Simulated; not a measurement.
# Au2Os2Te4, PBE with spin-orbit coupling: a self-consistent calculation at fixed positions

Program: an electronic-structure code (development build), plane waves with its own PAW datasets. The cell is a known structure type with other elements put in, then strained and with its atoms displaced. It was generated, and needn't be a real material.

## Input

Lengths are in Å, energies in eV and positions fractional. Keys for the starting density, mixing and convergence are left out.

```yaml
crystal:
  lattice:
    - [5.035723, 0.016998, -0.016246]
    - [0.014659, 4.311675, 0.051286]
    - [-0.018478, 0.08633, 7.253155]
  atoms:
    - { symbol: Au, position: [0.02577, 0.014017, 0.954492] }
    - { symbol: Au, position: [0.987555, 0.081652, 0.503502] }
    - { symbol: Os, position: [0.481474, 0.529413, 0.027576] }
    - { symbol: Os, position: [0.466793, 0.471375, 0.504214] }
    - { symbol: Te, position: [0.608516, 0.969644, 0.256301] }
    - { symbol: Te, position: [0.381875, 0.002472, 0.778917] }
    - { symbol: Te, position: [0.065782, 0.532204, 0.217673] }
    - { symbol: Te, position: [0.814079, 0.436387, 0.754754] }
kpoints:
  mp_grid: { grid: [4, 4, 3], shift: [0.0, 0.0, 0.0] }
magnetization:
  noncollinear: true
  spin_orbit: true
scf:
  occupations: { method: fermi_dirac }
hamiltonian:
  pseudopotentials: { kind: paw_fr }
  xc: pbe
basis:
  ecutwfc: 420
```

## Result

- Free energy: -77122.3841 eV per cell, -9640.2980 eV per atom (its zero depends on the PAW datasets)
- Energy extrapolated to zero smearing: -77122.2899 eV per cell
- Valence electrons: 134
- k-points at the start of the run: 26
- Spin: spinor wavefunctions, with every site's spin moment under 0.01 μB

Electrons near each atom are the smooth valence density's integral over a sphere (radii in Å: Au 1.40, Os 1.40, Te 1.40). The spheres may overlap, only waves up to 11 Å⁻¹ are summed, and the values aren't ionic charges.

| Atom | Electrons |
|---|---|
| Au 1 | 18.35 |
| Au 2 | 17.99 |
| Os 3 | 14.98 |
| Os 4 | 14.77 |
| Te 5 | 14.22 |
| Te 6 | 14.57 |
| Te 7 | 14.26 |
| Te 8 | 14.49 |

Long-wave Fourier components of the smooth valence density, as its integral over the cell times exp(-iG·r), in electrons:

| h k l | d, Å | Re | Im |
|---|---|---|---|
| 0 0 1 | 7.252 | 4.38 | 3.23 |
| 1 0 0 | 5.036 | 3.14 | 0.57 |
| 0 1 0 | 4.311 | 4.87 | -8.65 |
| 1 0 -1 | 4.148 | 0.06 | -5.43 |
| 1 0 1 | 4.125 | 0.60 | -3.91 |
| 0 1 1 | 3.745 | 9.96 | 15.9 |
| 0 1 -1 | 3.667 | -9.09 | 3.58 |
| 0 0 2 | 3.626 | 4.17 | 3.53 |
| 1 1 0 | 3.286 | 18.0 | -11.6 |
| 1 -1 0 | 3.264 | 11.5 | 5.20 |
| 1 1 1 | 3.009 | 24.2 | 8.51 |
| 1 -1 -1 | 3.001 | -24.5 | -9.96 |
| 1 1 -1 | 2.977 | -27.3 | -13.2 |
| 1 -1 1 | 2.952 | 20.1 | -2.28 |

This state isn't known to be the ground state.
